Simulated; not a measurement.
# Y2Se6Ag2Ba2, LDA: a self-consistent calculation at fixed positions

Program: an electronic-structure code (development build), plane waves with its own PAW datasets. The cell is strained, with displaced atoms. It was generated, and needn't be a real material.

## Input

Lengths are in Å, energies in eV and positions fractional. Keys for the starting density, mixing and convergence are left out.

```yaml
crystal:
  lattice:
    - [4.050181, -0.144644, 0.025033]
    - [2.264457, -6.880683, -0.167243]
    - [-0.06281, -0.272548, -10.930091]
  atoms:
    - { symbol: "Y", position: [0.958732, 0.998316, 0.006555] }
    - { symbol: "Y", position: [0.953701, 0.019174, 0.499887] }
    - { symbol: Se, position: [0.604461, 0.731312, 0.949676] }
    - { symbol: Se, position: [0.357496, 0.264552, 0.445269] }
    - { symbol: Se, position: [0.343867, 0.24665, 0.038856] }
    - { symbol: Se, position: [0.645867, 0.726384, 0.555065] }
    - { symbol: Ag, position: [0.595493, 0.93237, 0.757385] }
    - { symbol: Ag, position: [0.436383, 0.074092, 0.241336] }
    - { symbol: Se, position: [0.116239, 0.844239, 0.255987] }
    - { symbol: Se, position: [0.936196, 0.163672, 0.755805] }
    - { symbol: Ba, position: [0.245923, 0.477938, 0.755045] }
    - { symbol: Ba, position: [0.769252, 0.488282, 0.254697] }
kpoints:
  mp_grid: { grid: [5, 3, 2], shift: [0.5, 0.5, 0.5] }
magnetization:
  spin_polarized: false
scf:
  occupations: { method: fermi_dirac }
  lower_state_search: "off"
hamiltonian:
  pseudopotentials: { kind: paw }
  xc: lda
basis:
  ecutwfc: 420
```

## Result

- Free energy: -66283.8440 eV per cell, -5523.6537 eV per atom (its zero depends on the PAW datasets)
- Energy extrapolated to zero smearing: -66283.8438 eV per cell
- Valence electrons: 176
- k-points at the start of the run: 15
- Spin: not polarised

Electrons near each atom are the smooth valence density's integral over a sphere (radii in Å: Y 1.40, Se 1.40, Ag 1.40, Ba 1.40). The spheres may overlap, only waves up to 11 Å⁻¹ are summed, and the values aren't ionic charges.

| Atom | Electrons |
|---|---|
| Y 1 | 8.98 |
| Y 2 | 8.94 |
| Se 3 | 15.16 |
| Se 4 | 15.24 |
| Se 5 | 15.26 |
| Se 6 | 15.07 |
| Ag 7 | 18.25 |
| Ag 8 | 18.32 |
| Se 9 | 15.22 |
| Se 10 | 15.25 |
| Ba 11 | 7.39 |
| Ba 12 | 7.37 |

Long-wave Fourier components of the smooth valence density, as its integral over the cell times exp(-iG·r), in electrons:

| h k l | d, Å | Re | Im |
|---|---|---|---|
| 0 0 1 | 10.918 | 2.46 | 0.73 |
| 0 1 0 | 6.789 | 45.0 | -3.78 |
| 0 1 1 | 5.904 | -3.93 | -1.70 |
| 0 1 -1 | 5.635 | 10.8 | 1.32 |
| 0 0 2 | 5.459 | -12.3 | 3.66 |
| 0 1 2 | 4.367 | -17.9 | -0.83 |
| 0 1 -2 | 4.150 | -21.0 | 1.11 |
| 1 1 0 | 3.952 | -29.8 | -2.21 |
| 1 0 0 | 3.801 | -23.5 | 0.10 |
| 1 1 1 | 3.717 | 8.82 | -4.61 |
| 1 1 -1 | 3.715 | -11.5 | -0.69 |
| 0 0 3 | 3.639 | -0.52 | 0.87 |
| 1 0 -1 | 3.622 | 25.8 | -4.32 |
| 1 0 1 | 3.558 | -31.1 | -1.31 |

This state isn't known to be the ground state.
